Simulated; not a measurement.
# Pd2InDy, PBE: a self-consistent calculation at fixed positions

Program: an electronic-structure code (development build), plane waves with its own PAW datasets. The cell matches entry 1524285 of the Crystallography Open Database, at 1.042 times its volume per atom.

## Input

Lengths are in Å, energies in eV and positions fractional. Keys for the starting density, mixing and convergence are left out.

```yaml
crystal:
  lattice:
    - [0.0, 3.405896, 3.405896]
    - [3.405896, 0.0, 3.405896]
    - [3.405896, 3.405896, 0.0]
  atoms:
    - { symbol: Pd, position: [0.25, 0.25, 0.25] }
    - { symbol: Pd, position: [0.75, 0.75, 0.75] }
    - { symbol: In, position: [0.0, 0.0, 0.0] }
    - { symbol: Dy, position: [0.5, 0.5, 0.5] }
kpoints:
  mp_grid: { grid: [5, 5, 5], shift: [0.0, 0.0, 0.0] }
magnetization:
  spin_polarized: false
scf:
  occupations: { method: fermi_dirac }
  lower_state_search: "off"
hamiltonian:
  pseudopotentials: { kind: paw }
  xc: pbe
basis:
  ecutwfc: 420
```

## Result

- Free energy: -30148.2778 eV per cell, -7537.0695 eV per atom (its zero depends on the PAW datasets)
- Energy extrapolated to zero smearing: -30147.8639 eV per cell
- Valence electrons: 69
- k-points at the start of the run: 10
- Spin: not polarised

Electrons near each atom are the smooth valence density's integral over a sphere (radii in Å: Pd 1.40, In 1.40, Dy 1.40). The spheres may overlap, only waves up to 11 Å⁻¹ are summed, and the values aren't ionic charges.

| Atom | Electrons |
|---|---|
| Pd 1 | 17.26 |
| Pd 2 | 17.26 |
| In 3 | 11.50 |
| Dy 4 | 17.99 |

Long-wave Fourier components of the smooth valence density, as the integral over the cell of the density times exp(-iG·r), in electrons:

| h k l | d, Å | Re | Im |
|---|---|---|---|
| 0 0 1 | 3.933 | -5.67 | 0.00 |
| 0 1 0 | 3.933 | -5.67 | 0.00 |
| 1 0 0 | 3.933 | -5.67 | 0.00 |
| 1 1 1 | 3.933 | -5.67 | 0.00 |
| 0 1 1 | 3.406 | -3.45 | 0.00 |
| 1 0 1 | 3.406 | -3.45 | 0.00 |
| 1 1 0 | 3.406 | -3.45 | 0.00 |
| 1 1 2 | 2.408 | 35.5 | 0.00 |
| 1 2 1 | 2.408 | 35.5 | 0.00 |
| 1 -1 0 | 2.408 | 35.5 | 0.00 |
| 2 1 1 | 2.408 | 35.5 | 0.00 |
| 0 1 -1 | 2.408 | 35.5 | 0.00 |
| 1 0 -1 | 2.408 | 35.5 | 0.00 |
| 0 2 1 | 2.054 | -4.04 | 0.00 |

This state isn't known to be the ground state. Spin polarisation was switched off, and a magnetic state may lie much lower.
